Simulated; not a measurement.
# BaB2O5Cu, PBE +U: a self-consistent calculation at fixed positions

Program: an electronic-structure code (development build), plane waves with its own PAW datasets. The cell is strained, with displaced atoms. It was generated, and needn't be a real material.

## Input

Lengths are in Å, energies in eV and positions fractional. Keys for the starting density, mixing and convergence are left out.

```yaml
crystal:
  lattice:
    - [3.341153, 4.680092, 0.004484]
    - [3.319617, -4.664853, 0.116126]
    - [0.362812, 0.049093, -3.939991]
  atoms:
    - { symbol: Ba, position: [0.99126, 0.995067, 0.994612] }
    - { symbol: B, position: [0.490044, 0.874678, 0.600183] }
    - { symbol: B, position: [0.141385, 0.520049, 0.394415] }
    - { symbol: O, position: [0.244832, 0.768617, 0.50239] }
    - { symbol: O, position: [0.543148, 0.077503, 0.757592] }
    - { symbol: O, position: [0.909717, 0.463389, 0.262486] }
    - { symbol: O, position: [0.658587, 0.755708, 0.53389] }
    - { symbol: O, position: [0.232523, 0.330867, 0.460888] }
    - { symbol: Cu, position: [0.590757, 0.405855, 0.497278], spin: 1.0 }
kpoints:
  mp_grid: { grid: [4, 4, 5], shift: [0.5, 0.0, 0.0] }
magnetization:
  spin_polarized: true
scf:
  occupations: { method: fermi_dirac }
  lower_state_search: "off"
hamiltonian:
  pseudopotentials: { kind: paw }
  xc: pbe
  hubbard:
    projectors: all-electron-ortho-atomic
    sites: [{ species: Cu, l: d, u: 6.22, j: 1.0 }]
basis:
  ecutwfc: 420
```

## Result

- Free energy: -15730.0717 eV per cell, -1747.7857 eV per atom (its zero depends on the PAW datasets)
- Energy extrapolated to zero smearing: -15730.0716 eV per cell
- Valence electrons: 65
- k-points at the start of the run: 40
- Spin: collinear
- Total spin moment of the cell: about 1.0 μB

Electrons near each atom are the smooth valence density's integral over a sphere (radii in Å: Ba 1.40, B 1.15, O 0.95, Cu 1.40). The spheres may overlap, only waves up to 11 Å⁻¹ are summed, and the values aren't ionic charges. The spin moments are the program's own, from other spheres that don't overlap.

| Atom | Electrons | Spin moment, μB |
|---|---|---|
| Ba 1 | 7.34 | 0.00 |
| B 2 | 5.63 | 0.00 |
| B 3 | 4.99 | 0.00 |
| O 4 | 5.97 | 0.00 |
| O 5 | 5.92 | 0.04 |
| O 6 | 5.82 | 0.06 |
| O 7 | 5.87 | 0.07 |
| O 8 | 5.85 | 0.06 |
| Cu 9 | 18.82 | 0.64 |

Eigenvalues of the Hubbard occupation matrices (spin up; spin down):

- Cu 9 3d: 0.99 0.99 1.00 1.00 1.00; 0.38 0.99 0.99 1.00 1.00

Long-wave Fourier components of the smooth valence density, as the integral over the cell of the density times exp(-iG·r), in electrons:

| h k l | d, Å | Re | Im |
|---|---|---|---|
| 1 0 0 | 5.421 | -11.3 | 5.99 |
| 0 1 0 | 5.408 | -10.4 | -5.28 |
| 1 -1 0 | 4.671 | 2.93 | -10.1 |
| 0 0 1 | 3.945 | -28.8 | -0.20 |
| 1 1 0 | 3.322 | 6.79 | -0.36 |
| 1 0 1 | 3.309 | 17.3 | -12.0 |
| 0 1 1 | 3.259 | 17.2 | 13.3 |
| 0 1 -1 | 3.120 | 19.7 | -8.69 |
| 1 0 -1 | 3.083 | 18.6 | 8.18 |
| 1 -1 1 | 3.051 | -4.17 | 7.32 |
| 1 -1 -1 | 2.979 | -3.00 | 7.99 |
| 2 -1 0 | 2.823 | 5.88 | 13.4 |
| 1 -2 0 | 2.817 | 4.84 | 14.4 |
| 2 0 0 | 2.711 | 4.67 | -16.4 |

This state isn't known to be the ground state.
